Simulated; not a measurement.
# Tl2Ga2Se4, r2SCAN: a self-consistent calculation at fixed positions

Program: an electronic-structure code (development build), plane waves with its own PAW datasets. The cell is disordered. It was generated, and needn't be a real material.

## Input

Lengths are in Å, energies in eV and positions fractional. Keys for the starting density, mixing and convergence are left out.

```yaml
crystal:
  lattice:
    - [5.876874, 1.218813, 0.715885]
    - [0.010717, 6.312201, -0.202484]
    - [0.492596, 0.657286, 5.795702]
  atoms:
    - { symbol: Tl, position: [0.93368, 0.183908, 0.951041] }
    - { symbol: Tl, position: [0.49064, 0.121285, 0.755691] }
    - { symbol: Ga, position: [0.740454, 0.563629, 0.286286] }
    - { symbol: Ga, position: [0.055797, 0.890425, 0.372609] }
    - { symbol: Se, position: [0.375942, 0.547904, 0.022009] }
    - { symbol: Se, position: [0.809824, 0.670301, 0.779425] }
    - { symbol: Se, position: [0.512481, 0.012154, 0.260139] }
    - { symbol: Se, position: [0.150138, 0.368011, 0.465236] }
kpoints:
  mp_grid: { grid: [3, 3, 3], shift: [0.0, 0.5, 0.0] }
magnetization:
  spin_polarized: false
scf:
  occupations: { method: fermi_dirac }
  lower_state_search: "off"
hamiltonian:
  pseudopotentials: { kind: paw }
  xc: r2scan
basis:
  ecutwfc: 500
```

## Result

- Free energy: -52409.4238 eV per cell, -6551.1780 eV per atom (its zero depends on the PAW datasets)
- Energy extrapolated to zero smearing: -52409.3531 eV per cell
- Valence electrons: 116
- k-points at the start of the run: 14
- Spin: not polarised

Electrons near each atom are the smooth valence density's integral over a sphere (radii in Å: Tl 1.40, Ga 1.40, Se 1.40). The spheres may overlap, only waves up to 11 Å⁻¹ are summed, and the values aren't ionic charges.

| Atom | Electrons |
|---|---|
| Tl 1 | 11.23 |
| Tl 2 | 11.24 |
| Ga 3 | 11.60 |
| Ga 4 | 11.58 |
| Se 5 | 14.76 |
| Se 6 | 14.81 |
| Se 7 | 14.87 |
| Se 8 | 14.76 |

Long-wave Fourier components of the smooth valence density, as its integral over the cell times exp(-iG·r), in electrons:

| h k l | d, Å | Re | Im |
|---|---|---|---|
| 0 1 0 | 6.184 | -5.51 | -0.35 |
| 1 0 0 | 5.790 | -1.66 | 4.03 |
| 0 0 1 | 5.704 | 1.87 | -10.8 |
| 1 1 0 | 4.686 | -21.7 | 1.27 |
| 1 0 1 | 4.573 | -21.7 | 11.4 |
| 0 1 1 | 4.275 | -1.49 | -2.62 |
| 0 1 -1 | 4.115 | -9.19 | 5.71 |
| 1 1 1 | 4.037 | 15.6 | -8.80 |
| 1 -1 0 | 3.881 | 7.59 | -1.82 |
| 1 0 -1 | 3.693 | -6.63 | 2.32 |
| 1 -1 1 | 3.399 | 2.46 | 17.1 |
| 1 1 -1 | 3.312 | 25.4 | 5.15 |
| 0 2 0 | 3.092 | 16.9 | -16.2 |
| 1 -1 -1 | 3.047 | -0.78 | 6.52 |

This state isn't known to be the ground state.
